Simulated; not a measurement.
# Zr4Au2S8, a composed functional: a self-consistent calculation at fixed positions

Program: an electronic-structure code (development build), plane waves with its own PAW datasets. The cell is a crystal's, with a point defect. It was generated, and needn't be a real material.

## Input

Lengths are in Å, energies in eV and positions fractional. Keys for the starting density, mixing and convergence are left out.

```yaml
crystal:
  lattice:
    - [0.102751, 5.551111, 5.513221]
    - [5.471196, -0.021177, 5.637149]
    - [5.231662, 5.435504, 0.218357]
  atoms:
    - { symbol: Zr, position: [0.616869, 0.623228, 0.621881] }
    - { symbol: Zr, position: [0.135155, 0.644581, 0.619564] }
    - { symbol: Zr, position: [0.587486, 0.607507, 0.151968] }
    - { symbol: Zr, position: [0.608913, 0.121602, 0.634075] }
    - { symbol: Au, position: [0.976997, 0.011378, 0.992087] }
    - { symbol: Au, position: [0.249459, 0.259189, 0.254564] }
    - { symbol: S, position: [0.379459, 0.375625, 0.346424] }
    - { symbol: S, position: [0.381503, 0.889782, 0.849892] }
    - { symbol: S, position: [0.389571, 0.36951, 0.869468] }
    - { symbol: S, position: [0.884666, 0.383666, 0.866317] }
    - { symbol: S, position: [0.867925, 0.393187, 0.352272] }
    - { symbol: S, position: [0.895462, 0.871103, 0.864753] }
    - { symbol: S, position: [0.410335, 0.841487, 0.371381] }
    - { symbol: S, position: [0.881991, 0.883317, 0.351146] }
kpoints:
  mp_grid: { grid: [3, 3, 3], shift: [0.5, 0.0, 0.0] }
magnetization:
  spin_polarized: false
scf:
  occupations: { method: fermi_dirac }
  lower_state_search: "off"
hamiltonian:
  pseudopotentials: { kind: paw }
  xc: { exchange: r2scan, correlation: pbe }
basis:
  ecutwfc: 500
```

## Result

- Free energy: -50365.3575 eV per cell, -3597.5255 eV per atom (its zero depends on the PAW datasets)
- Energy extrapolated to zero smearing: -50365.2473 eV per cell
- Valence electrons: 134
- k-points at the start of the run: 14
- Spin: not polarised

Electrons near each atom are the smooth valence density's integral over a sphere (radii in Å: Zr 1.40, Au 1.40, S 1.32). The spheres may overlap, only waves up to 11 Å⁻¹ are summed, and the values aren't ionic charges.

| Atom | Electrons |
|---|---|
| Zr 1 | 9.77 |
| Zr 2 | 9.78 |
| Zr 3 | 9.91 |
| Zr 4 | 9.72 |
| Au 5 | 18.20 |
| Au 6 | 18.10 |
| S 7 | 5.68 |
| S 8 | 5.47 |
| S 9 | 5.55 |
| S 10 | 5.42 |
| S 11 | 5.45 |
| S 12 | 5.55 |
| S 13 | 5.55 |
| S 14 | 5.56 |

Long-wave Fourier components of the smooth valence density, as its integral over the cell times exp(-iG·r), in electrons:

| h k l | d, Å | Re | Im |
|---|---|---|---|
| 0 1 0 | 6.410 | 1.29 | -3.33 |
| 1 1 1 | 6.373 | 4.96 | 5.65 |
| 1 0 0 | 6.210 | -0.49 | -3.08 |
| 0 0 1 | 6.036 | 2.04 | -3.86 |
| 1 0 1 | 5.502 | 2.71 | 3.63 |
| 1 1 0 | 5.457 | 4.13 | 2.40 |
| 0 1 1 | 5.291 | 0.60 | 1.10 |
| 1 2 1 | 3.926 | 27.7 | -3.80 |
| 2 1 1 | 3.911 | 27.1 | 5.68 |
| 1 -1 0 | 3.864 | 27.8 | 3.75 |
| 0 1 -1 | 3.839 | 27.8 | -8.25 |
| 1 1 2 | 3.765 | 27.3 | -1.30 |
| 1 0 -1 | 3.683 | 27.5 | 0.43 |
| 2 2 1 | 3.353 | 16.5 | -20.5 |

This state isn't known to be the ground state.
